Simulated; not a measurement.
# CCo3N, a composed functional: a self-consistent calculation at fixed positions

Program: an electronic-structure code (development build), plane waves with its own PAW datasets. The cell is a known structure type with other elements put in, then strained and with its atoms displaced. It was generated, and needn't be a real material.

## Input

Lengths are in Å, energies in eV and positions fractional. Keys for the starting density, mixing and convergence are left out.

```yaml
crystal:
  lattice:
    - [3.617451, 0.015802, -0.014637]
    - [0.015802, 3.540428, 0.01965]
    - [-0.014637, 0.01965, 3.584953]
  atoms:
    - { symbol: C, position: [0.997102, 0.004573, 0.998872] }
    - { symbol: Co, position: [0.010432, 0.503176, 0.493211] }
    - { symbol: Co, position: [0.501479, 0.004458, 0.46883] }
    - { symbol: Co, position: [0.508723, 0.493392, 0.987446] }
    - { symbol: "N", position: [0.481823, 0.475812, 0.489074] }
kpoints:
  mp_grid: { grid: [5, 5, 5], shift: [0.5, 0.0, 0.0] }
magnetization:
  spin_polarized: false
scf:
  occupations: { method: fermi_dirac, width: 0.0479 }
  lower_state_search: "off"
hamiltonian:
  pseudopotentials: { kind: paw }
  xc: { exchange: rpbe, correlation: none }
basis:
  ecutwfc: 420
```

## Result

- Free energy: -15907.7653 eV per cell, -3181.5531 eV per atom (its zero depends on the PAW datasets)
- Energy extrapolated to zero smearing: -15907.7343 eV per cell
- Valence electrons: 60
- k-points at the start of the run: 63
- Spin: not polarised

Electrons near each atom are the smooth valence density's integral over a sphere (radii in Å: C 1.06, Co 1.39, N 1.02). The spheres may overlap, only waves up to 11 Å⁻¹ are summed, and the values aren't ionic charges.

| Atom | Electrons |
|---|---|
| C 1 | 3.29 |
| Co 2 | 17.71 |
| Co 3 | 17.90 |
| Co 4 | 17.72 |
| N 5 | 5.73 |

Long-wave Fourier components of the smooth valence density, as its integral over the cell times exp(-iG·r), in electrons:

| h k l | d, Å | Re | Im |
|---|---|---|---|
| 1 0 0 | 3.617 | -14.7 | -0.42 |
| 0 0 1 | 3.585 | -14.4 | -2.39 |
| 0 1 0 | 3.540 | -14.5 | -1.33 |
| 1 0 -1 | 2.557 | -6.88 | 0.60 |
| 1 1 0 | 2.541 | -6.85 | 2.04 |
| 1 0 1 | 2.536 | -7.03 | 2.71 |
| 0 1 1 | 2.533 | -6.62 | -2.42 |
| 1 -1 0 | 2.519 | -6.83 | -0.82 |
| 0 1 -1 | 2.505 | -6.52 | 2.43 |
| 1 1 1 | 2.075 | 28.6 | 1.01 |
| 1 -1 -1 | 2.074 | 28.3 | -4.07 |
| 1 1 -1 | 2.071 | 28.2 | -4.97 |
| 1 -1 1 | 2.048 | 28.1 | 1.88 |
| 2 0 0 | 1.809 | 28.7 | -1.85 |

This state isn't known to be the ground state.
